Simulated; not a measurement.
# Lu2Cl2N4H4OsCrSe2, a composed functional: a self-consistent calculation at fixed positions

Program: an electronic-structure code (development build), plane waves with its own PAW datasets. The cell is a stack of two films. It was generated, and needn't be a real material.

## Input

Lengths are in Å, energies in eV and positions fractional. Keys for the starting density, mixing and convergence are left out.

```yaml
crystal:
  lattice:
    - [3.500081, 0.013216, 0.001503]
    - [0.907453, 6.712922, 0.033685]
    - [0.004056, 0.047494, 9.57308]
  atoms:
    - { symbol: Lu, position: [0.612082, 0.622211, 0.414] }
    - { symbol: Lu, position: [0.099313, 0.522394, 0.068054] }
    - { symbol: Cl, position: [0.102462, 0.945387, 0.375812] }
    - { symbol: Cl, position: [0.613703, 0.200475, 0.119555] }
    - { symbol: "N", position: [0.097971, 0.4641, 0.317648] }
    - { symbol: "N", position: [0.629771, 0.692682, 0.182613] }
    - { symbol: H, position: [0.099408, 0.295817, 0.319334] }
    - { symbol: H, position: [0.592548, 0.846825, 0.180504] }
    - { symbol: "N", position: [0.111445, 0.596616, 0.582029] }
    - { symbol: "N", position: [0.582056, 0.305502, 0.530011] }
    - { symbol: H, position: [0.119997, 0.971177, 0.034555] }
    - { symbol: H, position: [0.628224, 0.175168, 0.465159] }
    - { symbol: Os, position: [0.858359, 0.361643, 0.843045] }
    - { symbol: Cr, position: [0.110479, 0.915238, 0.792789] }
    - { symbol: Se, position: [0.673009, 0.712539, 0.883834] }
    - { symbol: Se, position: [0.504599, 0.139283, 0.699052] }
kpoints:
  mp_grid: { grid: [5, 3, 2], shift: [0.5, 0.0, 0.5] }
magnetization:
  spin_polarized: false
scf:
  occupations: { method: fermi_dirac }
  lower_state_search: "off"
hamiltonian:
  pseudopotentials: { kind: paw }
  xc:
    exchange: { pbe: { weight: 1.0, kappa: 0.948, mu: 0.1103 } }
    correlation: pbe
basis:
  ecutwfc: 420
```

## Result

- Free energy: -58211.2614 eV per cell, -3638.2038 eV per atom (its zero depends on the PAW datasets)
- Energy extrapolated to zero smearing: -58211.0741 eV per cell
- Valence electrons: 150
- k-points at the start of the run: 15
- Spin: not polarised

Electrons near each atom are the smooth valence density's integral over a sphere (radii in Å: Lu 1.40, Cl 1.28, N 1.02, H 0.66, Os 1.40, Cr 1.40, Se 1.40). The spheres may overlap, only waves up to 11 Å⁻¹ are summed, and the values aren't ionic charges.

| Atom | Electrons |
|---|---|
| Lu 1 | 23.17 |
| Lu 2 | 23.20 |
| Cl 3 | 6.20 |
| Cl 4 | 6.13 |
| N 5 | 4.86 |
| N 6 | 4.97 |
| H 7 | 0.75 |
| H 8 | 0.92 |
| N 9 | 4.32 |
| N 10 | 4.74 |
| H 11 | 0.44 |
| H 12 | 0.85 |
| Os 13 | 14.63 |
| Cr 14 | 13.36 |
| Se 15 | 15.35 |
| Se 16 | 15.22 |

Long-wave Fourier components of the smooth valence density, as its integral over the cell times exp(-iG·r), in electrons:

| h k l | d, Å | Re | Im |
|---|---|---|---|
| 0 0 1 | 9.573 | 10.8 | 11.1 |
| 0 1 0 | 6.709 | -33.6 | 14.9 |
| 0 1 1 | 5.520 | 3.31 | 23.6 |
| 0 1 -1 | 5.469 | -21.8 | -24.6 |
| 0 0 2 | 4.786 | 0.81 | 20.4 |
| 0 1 2 | 3.915 | -52.7 | 7.34 |
| 0 1 -2 | 3.878 | -6.40 | 14.3 |
| 1 0 0 | 3.467 | -1.53 | 13.6 |
| 0 2 0 | 3.355 | 7.61 | -22.3 |
| 1 1 0 | 3.269 | -13.5 | -9.54 |
| 1 0 -1 | 3.260 | 28.9 | -3.71 |
| 1 0 1 | 3.259 | 20.2 | -5.19 |
| 0 0 3 | 3.191 | -10.6 | -35.5 |
| 0 2 1 | 3.176 | -7.65 | 1.94 |

This state isn't known to be the ground state.
